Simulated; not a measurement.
# Si4Ta4Rh4, PBE: a self-consistent calculation at fixed positions

Program: an electronic-structure code (development build), plane waves with its own PAW datasets. The cell is strained, with displaced atoms. It was generated, and needn't be a real material.

## Input

Lengths are in Å, energies in eV and positions fractional. Keys for the starting density, mixing and convergence are left out.

```yaml
crystal:
  lattice:
    - [6.413254, 0.003054, 0.001612]
    - [0.001797, 3.766149, -0.001976]
    - [0.001847, -0.003848, 7.351262]
  atoms:
    - { symbol: Si, position: [0.788152, 0.307035, 0.638045] }
    - { symbol: Si, position: [0.719782, 0.741314, 0.150545] }
    - { symbol: Si, position: [0.302407, 0.276558, 0.874046] }
    - { symbol: Si, position: [0.209789, 0.818633, 0.352343] }
    - { symbol: Ta, position: [0.056421, 0.256331, 0.158961] }
    - { symbol: Ta, position: [0.479122, 0.745263, 0.699898] }
    - { symbol: Ta, position: [0.530539, 0.27712, 0.293741] }
    - { symbol: Ta, position: [0.009499, 0.723553, 0.819843] }
    - { symbol: Rh, position: [0.16565, 0.237999, 0.603359] }
    - { symbol: Rh, position: [0.33347, 0.785068, 0.080725] }
    - { symbol: Rh, position: [0.655199, 0.187253, 0.937531] }
    - { symbol: Rh, position: [0.824876, 0.746603, 0.419828] }
kpoints:
  mp_grid: { grid: [3, 5, 3], shift: [0.0, 0.0, 0.0] }
magnetization:
  spin_polarized: false
scf:
  occupations: { method: fermi_dirac }
  lower_state_search: "off"
hamiltonian:
  pseudopotentials: { kind: paw }
  xc: pbe
basis:
  ecutwfc: 420
```

## Result

- Free energy: -67888.4658 eV per cell, -5657.3722 eV per atom (its zero depends on the PAW datasets)
- Energy extrapolated to zero smearing: -67888.3436 eV per cell
- Valence electrons: 136
- k-points at the start of the run: 23
- Spin: not polarised

Electrons near each atom are the smooth valence density's integral over a sphere (radii in Å: Si 1.40, Ta 1.40, Rh 1.40). The spheres may overlap, only waves up to 11 Å⁻¹ are summed, and the values aren't ionic charges.

| Atom | Electrons |
|---|---|
| Si 1 | 4.00 |
| Si 2 | 4.52 |
| Si 3 | 4.65 |
| Si 4 | 4.19 |
| Ta 5 | 11.35 |
| Ta 6 | 11.24 |
| Ta 7 | 11.31 |
| Ta 8 | 11.26 |
| Rh 9 | 16.74 |
| Rh 10 | 17.03 |
| Rh 11 | 16.74 |
| Rh 12 | 16.76 |

Long-wave Fourier components of the smooth valence density, as the integral over the cell of the density times exp(-iG·r), in electrons:

| h k l | d, Å | Re | Im |
|---|---|---|---|
| 0 0 1 | 7.351 | 6.52 | 0.44 |
| 1 0 0 | 6.413 | -2.04 | -3.84 |
| 1 0 1 | 4.834 | -7.94 | -1.24 |
| 1 0 -1 | 4.832 | -15.2 | -6.30 |
| 0 1 0 | 3.766 | 4.59 | 0.65 |
| 0 0 2 | 3.676 | 1.91 | -4.81 |
| 0 1 -1 | 3.353 | 5.48 | -2.49 |
| 0 1 1 | 3.350 | 5.24 | -2.05 |
| 1 1 0 | 3.249 | -5.01 | -0.37 |
| 1 -1 0 | 3.246 | -1.67 | -0.54 |
| 2 0 0 | 3.207 | -1.03 | -7.54 |
| 1 0 2 | 3.190 | -29.9 | 3.74 |
| 1 0 -2 | 3.188 | 32.1 | 6.01 |
| 1 1 -1 | 2.972 | 22.8 | 5.32 |

This state isn't known to be the ground state.
